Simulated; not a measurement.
# P2Co4, a composed functional: a self-consistent calculation at fixed positions

Program: an electronic-structure code (development build), plane waves with its own PAW datasets. The cell is a known structure type with other elements put in, then strained and with its atoms displaced. It was generated, and needn't be a real material.

## Input

Lengths are in Å, energies in eV and positions fractional. Keys for the starting density, mixing and convergence are left out.

```yaml
crystal:
  lattice:
    - [-0.118692, 3.389873, 3.327369]
    - [3.432449, -0.174191, 3.382868]
    - [3.252305, 3.265228, 0.005953]
  atoms:
    - { symbol: P, position: [0.974722, 0.964412, 0.007891] }
    - { symbol: P, position: [0.217551, 0.252015, 0.270947] }
    - { symbol: Co, position: [0.631879, 0.652314, 0.600612] }
    - { symbol: Co, position: [0.163727, 0.644176, 0.612111] }
    - { symbol: Co, position: [0.595101, 0.615254, 0.138051] }
    - { symbol: Co, position: [0.585597, 0.139298, 0.663924] }
kpoints:
  mp_grid: { grid: [5, 5, 5], shift: [0.0, 0.0, 0.5] }
magnetization:
  spin_polarized: false
scf:
  occupations: { method: gaussian, width: 0.0115 }
  lower_state_search: "off"
hamiltonian:
  pseudopotentials: { kind: paw }
  xc: { exchange: { rpw86: 0.24, rpbe: 0.76 }, correlation: pbe }
total_charge: -1
basis:
  ecutwfc: 420
```

## Result

- Free energy: -22049.2048 eV per cell, -3674.8675 eV per atom (its zero depends on the PAW datasets)
- Energy extrapolated to zero smearing: -22049.2043 eV per cell
- Valence electrons: 79
- k-points at the start of the run: 63
- Spin: not polarised

Electrons near each atom are the smooth valence density's integral over a sphere (radii in Å: P 1.39, Co 1.39). The spheres may overlap, only waves up to 11 Å⁻¹ are summed, and the values aren't ionic charges.

| Atom | Electrons |
|---|---|
| P 1 | 4.46 |
| P 2 | 4.37 |
| Co 3 | 17.12 |
| Co 4 | 17.17 |
| Co 5 | 17.13 |
| Co 6 | 16.93 |

Long-wave Fourier components of the smooth valence density, as its integral over the cell times exp(-iG·r), in electrons:

| h k l | d, Å | Re | Im |
|---|---|---|---|
| 0 1 0 | 4.068 | -15.9 | 19.2 |
| 1 0 0 | 3.980 | -23.0 | 11.3 |
| 1 1 1 | 3.802 | -18.3 | -14.4 |
| 0 0 1 | 3.793 | -17.8 | 15.9 |
| 1 0 1 | 3.405 | 2.29 | -0.08 |
| 0 1 1 | 3.392 | 3.92 | -0.07 |
| 1 1 0 | 3.352 | 2.99 | 0.03 |
| 1 -1 0 | 2.515 | 2.63 | 0.72 |
| 1 2 1 | 2.405 | 0.92 | 3.15 |
| 0 1 -1 | 2.405 | 1.18 | -8.72 |
| 2 1 1 | 2.373 | 2.29 | 12.9 |
| 1 0 -1 | 2.364 | 1.05 | 4.04 |
| 1 1 2 | 2.304 | 0.72 | -7.42 |
| 1 -1 1 | 2.112 | 13.6 | -16.2 |

This state isn't known to be the ground state.
